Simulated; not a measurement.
# La4CuLiO8, PBE +U: a self-consistent calculation at fixed positions

Program: an electronic-structure code (development build), plane waves with its own PAW datasets. The cell is strained, with displaced atoms. It was generated, and needn't be a real material.

## Input

Lengths are in Å, energies in eV and positions fractional. Keys for the starting density, mixing and convergence are left out.

```yaml
crystal:
  lattice:
    - [-5.232357, -0.005106, 0.002527]
    - [-0.005106, -5.269497, -0.010456]
    - [-0.000611, 2.647845, 6.602945]
  atoms:
    - { symbol: La, position: [0.031756, 0.356991, 0.728178] }
    - { symbol: La, position: [0.012186, 0.629896, 0.266081] }
    - { symbol: La, position: [0.508634, 0.883135, 0.721631] }
    - { symbol: La, position: [0.504687, 0.139849, 0.281538] }
    - { symbol: Cu, position: [0.007861, 0.008082, 0.000862], spin: 1.0 }
    - { symbol: Li, position: [0.487806, 0.511918, 0.006461] }
    - { symbol: O, position: [0.767096, 0.795822, 0.022862] }
    - { symbol: O, position: [0.237686, 0.249784, 0.005629] }
    - { symbol: O, position: [0.749441, 0.243055, 0.003912] }
    - { symbol: O, position: [0.244616, 0.787367, 0.016903] }
    - { symbol: O, position: [0.997456, 0.193789, 0.370473] }
    - { symbol: O, position: [0.007459, 0.812586, 0.629291] }
    - { symbol: O, position: [0.498178, 0.686433, 0.370481] }
    - { symbol: O, position: [0.512655, 0.333384, 0.654189] }
kpoints:
  mp_grid: { grid: [4, 4, 3], shift: [0.0, 0.5, 0.0] }
magnetization:
  spin_polarized: true
scf:
  occupations: { method: fermi_dirac }
  lower_state_search: "off"
hamiltonian:
  pseudopotentials: { kind: paw }
  xc: pbe
  hubbard:
    projectors: all-electron-ortho-atomic
    sites: [{ species: Cu, l: d, u_eff: 2.36 }]
basis:
  ecutwfc: 420
```

## Result

- Free energy: -36386.9156 eV per cell, -2599.0654 eV per atom (its zero depends on the PAW datasets)
- Energy extrapolated to zero smearing: -36386.9149 eV per cell
- Valence electrons: 114
- k-points at the start of the run: 24
- Spin: collinear, with every site's spin moment under 0.01 μB

Electrons near each atom are the smooth valence density's integral over a sphere (radii in Å: La 1.40, Cu 1.40, Li 1.40, O 0.95). The spheres may overlap, only waves up to 11 Å⁻¹ are summed, and the values aren't ionic charges.

| Atom | Electrons |
|---|---|
| La 1 | 8.24 |
| La 2 | 8.27 |
| La 3 | 8.25 |
| La 4 | 8.24 |
| Cu 5 | 20.84 |
| Li 6 | 3.90 |
| O 7 | 5.75 |
| O 8 | 5.79 |
| O 9 | 5.71 |
| O 10 | 5.78 |
| O 11 | 5.63 |
| O 12 | 5.62 |
| O 13 | 5.63 |
| O 14 | 5.62 |

Eigenvalues of the Hubbard occupation matrices (spin up; spin down):

- Cu 5 3d: 0.63 0.98 0.99 0.99 0.99; 0.63 0.98 0.99 0.99 0.99

Long-wave Fourier components of the smooth valence density, as the integral over the cell of the density times exp(-iG·r), in electrons:

| h k l | d, Å | Re | Im |
|---|---|---|---|
| 0 0 1 | 6.598 | 22.7 | -1.45 |
| 1 0 0 | 5.232 | 15.7 | -2.25 |
| 0 1 -1 | 4.900 | 15.2 | -1.69 |
| 0 1 0 | 4.887 | 17.1 | -1.92 |
| 1 0 1 | 4.102 | 15.7 | -1.75 |
| 1 0 -1 | 4.098 | 14.6 | -0.16 |
| 1 1 -1 | 3.579 | 12.8 | 0.33 |
| 1 1 0 | 3.575 | 11.9 | 0.18 |
| 1 -1 1 | 3.574 | 13.1 | 0.96 |
| 1 -1 0 | 3.568 | 11.5 | 1.52 |
| 0 1 -2 | 3.383 | 13.2 | 0.98 |
| 0 1 1 | 3.370 | 16.9 | -1.35 |
| 0 0 2 | 3.299 | 15.4 | -3.07 |
| 1 1 -2 | 2.842 | 12.1 | -2.49 |

This state isn't known to be the ground state.
